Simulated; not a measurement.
# Cu5Y, r2SCAN: a self-consistent calculation at fixed positions

Program: an electronic-structure code (development build), plane waves with its own PAW datasets. The cell is strained, with displaced atoms. It was generated, and needn't be a real material.

## Input

Lengths are in Å, energies in eV and positions fractional. Keys for the starting density, mixing and convergence are left out.

```yaml
crystal:
  lattice:
    - [2.465575, 4.243813, 0.001549]
    - [-2.507876, 4.268236, -0.001705]
    - [0.002688, -7.5e-05, 4.28135]
  atoms:
    - { symbol: Cu, position: [0.325141, 0.332557, 0.978246] }
    - { symbol: Cu, position: [0.661182, 0.652051, 0.0147] }
    - { symbol: Cu, position: [0.475467, 0.519679, 0.493356] }
    - { symbol: Cu, position: [0.535489, 0.98062, 0.506169] }
    - { symbol: Cu, position: [0.017989, 0.449241, 0.499035] }
    - { symbol: "Y", position: [0.999523, 0.013511, 0.975133] }
kpoints:
  mp_grid: { grid: [4, 4, 4], shift: [0.5, 0.5, 0.5] }
magnetization:
  spin_polarized: false
scf:
  occupations: { method: fermi_dirac }
  lower_state_search: "off"
hamiltonian:
  pseudopotentials: { kind: paw }
  xc: r2scan
basis:
  ecutwfc: 500
```

## Result

- Free energy: -37016.7953 eV per cell, -6169.4659 eV per atom (its zero depends on the PAW datasets)
- Energy extrapolated to zero smearing: -37016.7499 eV per cell
- Valence electrons: 106
- k-points at the start of the run: 32
- Spin: not polarised

Electrons near each atom are the smooth valence density's integral over a sphere (radii in Å: Cu 1.40, Y 1.40). The spheres may overlap, only waves up to 11 Å⁻¹ are summed, and the values aren't ionic charges.

| Atom | Electrons |
|---|---|
| Cu 1 | 18.77 |
| Cu 2 | 18.75 |
| Cu 3 | 18.77 |
| Cu 4 | 18.71 |
| Cu 5 | 18.77 |
| Y 6 | 8.79 |

Long-wave Fourier components of the smooth valence density, as its integral over the cell times exp(-iG·r), in electrons:

| h k l | d, Å | Re | Im |
|---|---|---|---|
| 0 1 0 | 4.313 | -26.3 | -2.63 |
| 0 0 1 | 4.281 | -9.55 | 1.72 |
| 1 0 0 | 4.276 | -25.1 | -1.43 |
| 1 1 0 | 4.256 | -24.3 | -3.23 |
| 0 1 -1 | 3.040 | 0.58 | -1.99 |
| 0 1 1 | 3.037 | 6.37 | 1.74 |
| 1 0 1 | 3.027 | 7.75 | 0.71 |
| 1 0 -1 | 3.024 | 2.35 | -0.46 |
| 1 1 -1 | 3.018 | 8.74 | 0.19 |
| 1 1 1 | 3.018 | 2.92 | -1.52 |
| 1 -1 0 | 2.487 | 18.7 | 13.8 |
| 1 2 0 | 2.475 | 15.1 | 10.6 |
| 2 1 0 | 2.454 | 16.4 | -4.58 |
| 0 2 0 | 2.156 | 26.1 | 5.58 |

This state isn't known to be the ground state.
